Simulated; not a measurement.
# Cr2O2Cl2, a composed functional: a self-consistent calculation at fixed positions

Program: an electronic-structure code (development build), plane waves with its own PAW datasets. The cell is a known structure type with other elements put in, at an estimated volume. It was generated, and needn't be a real material.

## Input

Lengths are in Å, energies in eV and positions fractional. Keys for the starting density, mixing and convergence are left out.

```yaml
crystal:
  lattice:
    - [3.76620154, 0.0, 0.0]
    - [0.0, 7.98434695, 0.0]
    - [0.0, 0.0, 3.31425768]
  atoms:
    - { symbol: Cr, position: [0.0, 0.097, 0.5], spin: 3.0 }
    - { symbol: Cr, position: [0.5, 0.903, 0.0], spin: -3.0 }
    - { symbol: O, position: [0.0, 0.917, 0.0], spin: 0.0 }
    - { symbol: O, position: [0.5, 0.083, 0.5], spin: 0.0 }
    - { symbol: Cl, position: [0.0, 0.305, 0.0], spin: 0.0 }
    - { symbol: Cl, position: [0.5, 0.695, 0.5], spin: 0.0 }
kpoints:
  mp_grid: { grid: [3, 1, 3], shift: [0, 0, 0] }
magnetization:
  spin_polarized: true
scf:
  occupations: { method: methfessel_paxton, width: 0.0228 }
hamiltonian:
  pseudopotentials: { kind: paw }
  xc:
    exchange: pbe
    correlation: pbe
    exx: [{ coeff: 0.21, omega: 0.726 }, { coeff: 0.052 }]
basis:
  ecutwfc: 420
```

## Result

The hybrid ran on the mesh above. Its free energy and density were then corrected to a 5×3×5 mesh, by adding the change that a PBE run showed between the two meshes.

- Free energy: -10053.3225 eV per cell, -1675.5537 eV per atom (its zero depends on the PAW datasets)
- Valence electrons: 54
- k-points at the start of the run: 4
- Spin: collinear
- Total spin moment of the cell: about 0.0 μB

Electrons near each atom are the smooth valence density's integral over a sphere (radii in Å: Cr 1.40, O 0.95, Cl 1.28). The spheres may overlap, only waves up to 11 Å⁻¹ are summed, and the values aren't ionic charges. The spin moments are the program's own, from other spheres that don't overlap.

| Atom | Electrons | Spin moment, μB |
|---|---|---|
| Cr 1 | 13.83 | 2.34 |
| Cr 2 | 13.83 | -2.34 |
| O 3 | 5.78 | -0.08 |
| O 4 | 5.78 | 0.08 |
| Cl 5 | 6.26 | -0.03 |
| Cl 6 | 6.26 | 0.03 |

Long-wave Fourier components of the smooth valence density, as its integral over the cell times exp(-iG·r), in electrons:

| h k l | d, Å | Re | Im |
|---|---|---|---|
| 0 1 0 | 7.984 | 26.9 | 0.00 |
| 0 2 0 | 3.992 | 5.15 | 0.00 |
| 1 1 0 | 3.406 | 0.00 | -14.2 |
| 1 -1 0 | 3.406 | 0.00 | 14.2 |
| 0 1 1 | 3.061 | 0.00 | 8.42 |
| 0 1 -1 | 3.061 | 0.00 | 8.42 |
| 1 2 0 | 2.740 | 0.00 | -5.38 |
| 1 -2 0 | 2.740 | 0.00 | 5.38 |
| 0 3 0 | 2.661 | 0.60 | 0.00 |
| 0 2 1 | 2.550 | 0.00 | 25.8 |
| 0 2 -1 | 2.550 | 0.00 | 25.8 |
| 1 0 1 | 2.488 | -3.35 | 0.00 |
| 1 0 -1 | 2.488 | -3.35 | 0.00 |
| 1 1 1 | 2.375 | -7.82 | 0.00 |

This state isn't known to be the ground state.
